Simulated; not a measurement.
# NiAl3O12La4, PBE +U: a self-consistent calculation at fixed positions

Program: an electronic-structure code (development build), plane waves with its own PAW datasets. The cell is a crystal's, with a point defect. It was generated, and needn't be a real material.

## Input

Lengths are in Å, energies in eV and positions fractional. Keys for the starting density, mixing and convergence are left out.

```yaml
crystal:
  lattice:
    - [3.78217079, 3.78217079, 0.0]
    - [-3.78217079, 3.78217079, 0.0]
    - [0.0, 0.0, 7.56434158]
  atoms:
    - { symbol: Ni, position: [0.0, 0.0, 0.0], spin: 3.0 }
    - { symbol: Al, position: [0.0, 0.0, 0.5] }
    - { symbol: Al, position: [0.5, 0.5, 0.0] }
    - { symbol: Al, position: [0.5, 0.5, 0.5] }
    - { symbol: O, position: [0.258589868, 0.741410132, 0.0] }
    - { symbol: O, position: [0.25, 0.75, 0.5] }
    - { symbol: O, position: [0.741410132, 0.258589868, 0.0] }
    - { symbol: O, position: [0.75, 0.25, 0.5] }
    - { symbol: O, position: [0.258589868, 0.258589868, 0.0] }
    - { symbol: O, position: [0.25, 0.25, 0.5] }
    - { symbol: O, position: [0.741410132, 0.741410132, 0.0] }
    - { symbol: O, position: [0.75, 0.75, 0.5] }
    - { symbol: O, position: [0.0, 0.0, 0.258589868] }
    - { symbol: O, position: [0.0, 0.0, 0.741410132] }
    - { symbol: O, position: [0.5, 0.5, 0.25] }
    - { symbol: O, position: [0.5, 0.5, 0.75] }
    - { symbol: La, position: [0.5, 0.0, 0.25] }
    - { symbol: La, position: [0.5, 0.0, 0.75] }
    - { symbol: La, position: [0.0, 0.5, 0.25] }
    - { symbol: La, position: [0.0, 0.5, 0.75] }
kpoints:
  mp_grid: { grid: [4, 4, 3], shift: [0.0, 0.0, 0.5] }
magnetization:
  spin_polarized: true
scf:
  occupations: { method: fermi_dirac, width: 0.0759 }
hamiltonian:
  pseudopotentials: { kind: paw }
  xc: pbe
  hubbard:
    projectors: all-electron-ortho-atomic
    sites: [{ species: Ni, l: d, u_eff: 2.1 }]
basis:
  ecutwfc: 420
```

## Result

- Free energy: -39290.0498 eV per cell, -1964.5025 eV per atom (its zero depends on the PAW datasets)
- Energy extrapolated to zero smearing: -39290.0189 eV per cell
- Valence electrons: 143
- k-points at the start of the run: 12
- Spin: collinear
- Total spin moment of the cell: about 1.0 μB

Electrons near each atom are the smooth valence density's integral over a sphere (radii in Å: Ni 1.38, Al 1.40, O 0.95, La 1.40). The spheres may overlap, only waves up to 11 Å⁻¹ are summed, and the values aren't ionic charges. The spin moments are the program's own, from other spheres that don't overlap.

| Atom | Electrons | Spin moment, μB |
|---|---|---|
| Ni 1 | 18.44 | 0.99 |
| Al 2 | 4.38 | 0.00 |
| Al 3 | 4.63 | 0.01 |
| Al 4 | 4.10 | 0.00 |
| O 5 | 5.77 | 0.00 |
| O 6 | 5.81 | -0.01 |
| O 7 | 5.77 | 0.00 |
| O 8 | 5.81 | -0.01 |
| O 9 | 5.77 | 0.00 |
| O 10 | 5.81 | -0.01 |
| O 11 | 5.77 | 0.00 |
| O 12 | 5.81 | -0.01 |
| O 13 | 5.77 | 0.01 |
| O 14 | 5.77 | 0.01 |
| O 15 | 5.81 | -0.01 |
| O 16 | 5.81 | -0.01 |
| La 17 | 8.18 | 0.00 |
| La 18 | 8.18 | 0.00 |
| La 19 | 8.18 | 0.00 |
| La 20 | 8.18 | 0.00 |

Eigenvalues of the Hubbard occupation matrices (spin up; spin down):

- Ni 1 3d: 0.82 0.82 0.99 0.99 0.99; 0.32 0.33 0.99 0.99 0.99

Long-wave Fourier components of the smooth valence density, as its integral over the cell times exp(-iG·r), in electrons:

| h k l | d, Å | Re | Im |
|---|---|---|---|
| 0 0 1 | 7.564 | 14.1 | 0.00 |
| 0 1 0 | 5.349 | 13.2 | 0.00 |
| 1 0 0 | 5.349 | 13.2 | 0.00 |
| 0 1 1 | 4.367 | 12.3 | 0.00 |
| 0 1 -1 | 4.367 | 12.3 | 0.00 |
| 1 0 1 | 4.367 | 12.3 | 0.00 |
| 1 0 -1 | 4.367 | 12.3 | 0.00 |
| 0 0 2 | 3.782 | 15.7 | 0.00 |
| 1 1 0 | 3.782 | 15.7 | 0.00 |
| 1 -1 0 | 3.782 | 15.7 | 0.00 |
| 1 1 1 | 3.383 | 12.9 | 0.00 |
| 1 1 -1 | 3.383 | 12.9 | 0.00 |
| 1 -1 1 | 3.383 | 12.9 | 0.00 |
| 1 -1 -1 | 3.383 | 12.9 | 0.00 |

This state isn't known to be the ground state.
